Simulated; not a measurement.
# NbTl2Cl6, a composed functional: a self-consistent calculation at fixed positions

Program: an electronic-structure code (development build), plane waves with its own PAW datasets. The cell is a known structure type with other elements put in, then strained and with its atoms displaced. It was generated, and needn't be a real material.

## Input

Lengths are in Å, energies in eV and positions fractional. Keys for the starting density, mixing and convergence are left out.

```yaml
crystal:
  lattice:
    - [0.01351, 5.014446, 5.018932]
    - [5.011084, 0.006149, 5.026293]
    - [5.005407, 5.016131, 0.011826]
  atoms:
    - { symbol: Nb, position: [0.984578, 0.010443, 0.006554] }
    - { symbol: Tl, position: [0.225873, 0.26148, 0.256827] }
    - { symbol: Tl, position: [0.726777, 0.736668, 0.761147] }
    - { symbol: Cl, position: [0.73272, 0.257946, 0.248924] }
    - { symbol: Cl, position: [0.241663, 0.733689, 0.25734] }
    - { symbol: Cl, position: [0.25001, 0.752613, 0.758414] }
    - { symbol: Cl, position: [0.776158, 0.230585, 0.755875] }
    - { symbol: Cl, position: [0.217583, 0.214851, 0.778182] }
    - { symbol: Cl, position: [0.808516, 0.719036, 0.217357] }
kpoints:
  mp_grid: { grid: [3, 3, 3], shift: [0.5, 0.0, 0.5] }
magnetization:
  spin_polarized: false
scf:
  occupations: { method: fermi_dirac }
  lower_state_search: "off"
hamiltonian:
  pseudopotentials: { kind: paw }
  xc: { exchange: { pbe: 0.47, b88: 0.53 }, correlation: lyp }
basis:
  ecutwfc: 420
```

## Result

- Free energy: -33969.5117 eV per cell, -3774.3902 eV per atom (its zero depends on the PAW datasets)
- Energy extrapolated to zero smearing: -33969.3995 eV per cell
- Valence electrons: 81
- k-points at the start of the run: 14
- Spin: not polarised

Electrons near each atom are the smooth valence density's integral over a sphere (radii in Å: Nb 1.40, Tl 1.40, Cl 1.28). The spheres may overlap, only waves up to 11 Å⁻¹ are summed, and the values aren't ionic charges.

| Atom | Electrons |
|---|---|
| Nb 1 | 11.45 |
| Tl 2 | 11.09 |
| Tl 3 | 11.08 |
| Cl 4 | 6.22 |
| Cl 5 | 6.21 |
| Cl 6 | 6.22 |
| Cl 7 | 6.28 |
| Cl 8 | 6.35 |
| Cl 9 | 6.26 |

Long-wave Fourier components of the smooth valence density, as its integral over the cell times exp(-iG·r), in electrons:

| h k l | d, Å | Re | Im |
|---|---|---|---|
| 1 1 1 | 5.797 | 14.9 | 0.26 |
| 0 1 0 | 5.788 | 8.83 | -0.48 |
| 0 0 1 | 5.779 | 13.2 | -0.47 |
| 1 0 0 | 5.777 | 14.3 | 0.55 |
| 1 1 0 | 5.017 | 1.83 | -3.22 |
| 1 0 1 | 5.012 | 0.97 | -0.60 |
| 0 1 1 | 5.002 | 0.43 | 3.71 |
| 1 2 1 | 3.549 | 15.5 | -0.48 |
| 2 1 1 | 3.547 | 15.6 | 4.91 |
| 0 1 -1 | 3.544 | 15.6 | -2.27 |
| 1 1 2 | 3.543 | 15.1 | 2.04 |
| 1 -1 0 | 3.538 | 14.5 | 1.88 |
| 1 0 -1 | 3.535 | 15.8 | 4.26 |
| 2 2 1 | 3.028 | 4.29 | -1.03 |

This state isn't known to be the ground state.
